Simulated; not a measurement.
# Pr2Te2Se4, PBEsol +U: a self-consistent calculation at fixed positions

Program: an electronic-structure code (development build), plane waves with its own PAW datasets. The cell is a known structure type with other elements put in, at an estimated volume. It was generated, and needn't be a real material.

## Input

Lengths are in Å, energies in eV and positions fractional. Keys for the starting density, mixing and convergence are left out.

```yaml
crystal:
  lattice:
    - [4.20092461, 0.0, 0.0]
    - [2.1004618, -12.3376278, 0.0]
    - [0.0, 0.0, -4.21078138]
  atoms:
    - { symbol: Pr, position: [0.17723, 0.64554, 0.75], spin: 2.0 }
    - { symbol: Pr, position: [0.82277, 0.35446, 0.25], spin: -2.0 }
    - { symbol: Te, position: [0.29641, 0.40718, 0.75] }
    - { symbol: Te, position: [0.70359, 0.59282, 0.25] }
    - { symbol: Se, position: [0.92758, 0.14484, 0.75] }
    - { symbol: Se, position: [0.07242, 0.85516, 0.25] }
    - { symbol: Se, position: [0.57262, 0.85476, 0.75] }
    - { symbol: Se, position: [0.42738, 0.14524, 0.25] }
kpoints:
  mp_grid: { grid: [4, 2, 4], shift: [0.0, 0.0, 0.0] }
magnetization:
  spin_polarized: true
scf:
  occupations: { method: methfessel_paxton, width: 0.0691 }
hamiltonian:
  pseudopotentials: { kind: paw }
  xc: pbesol
  hubbard:
    projectors: all-electron-ortho-atomic
    sites:
      - { species: Pr, l: f, u_eff: 4.31 }
      - { species: Se, l: p, u_eff: 0.0 }
    v: [{ species: [Pr, Se], l: [f, p], v: 1.15, r_cut: 3.993 }]
basis:
  ecutwfc: 420
```

## Result

- Free energy: -49188.3155 eV per cell, -6148.5394 eV per atom (its zero depends on the PAW datasets)
- Energy extrapolated to zero smearing: -49188.3155 eV per cell
- Valence electrons: 122
- k-points at the start of the run: 18
- Spin: collinear
- Total spin moment of the cell: about 0.0 μB

Electrons near each atom are the smooth valence density's integral over a sphere (radii in Å: Pr 1.40, Te 1.40, Se 1.40). The spheres may overlap, only waves up to 11 Å⁻¹ are summed, and the values aren't ionic charges. The spin moments are the program's own, from other spheres that don't overlap.

| Atom | Electrons | Spin moment, μB |
|---|---|---|
| Pr 1 | 10.43 | 1.99 |
| Pr 2 | 10.43 | -1.99 |
| Te 3 | 14.38 | 0.01 |
| Te 4 | 14.38 | -0.01 |
| Se 5 | 14.70 | 0.01 |
| Se 6 | 14.70 | -0.01 |
| Se 7 | 14.70 | -0.01 |
| Se 8 | 14.70 | 0.01 |

Long-wave Fourier components of the smooth valence density, as its integral over the cell times exp(-iG·r), in electrons:

| h k l | d, Å | Re | Im |
|---|---|---|---|
| 0 1 0 | 12.338 | -2.47 | 0.00 |
| 0 2 0 | 6.169 | -8.59 | 0.00 |
| 1 0 0 | 4.141 | 0.21 | 0.00 |
| 1 1 0 | 4.141 | 0.21 | 0.00 |
| 0 3 0 | 4.112 | -27.8 | 0.00 |
| 0 1 1 | 3.985 | 0.56 | 0.00 |
| 0 1 -1 | 3.985 | -0.56 | 0.00 |
| 1 2 0 | 3.741 | 3.01 | 0.00 |
| 1 -1 0 | 3.741 | 3.01 | 0.00 |
| 0 2 1 | 3.478 | -6.50 | 0.00 |
| 0 2 -1 | 3.478 | 6.50 | 0.00 |
| 1 3 0 | 3.199 | -10.5 | 0.00 |
| 1 -2 0 | 3.199 | -10.5 | 0.00 |
| 0 4 0 | 3.084 | -61.4 | 0.00 |

This state isn't known to be the ground state. An open f shell has many self-consistent states, and a run often ends in a higher one.
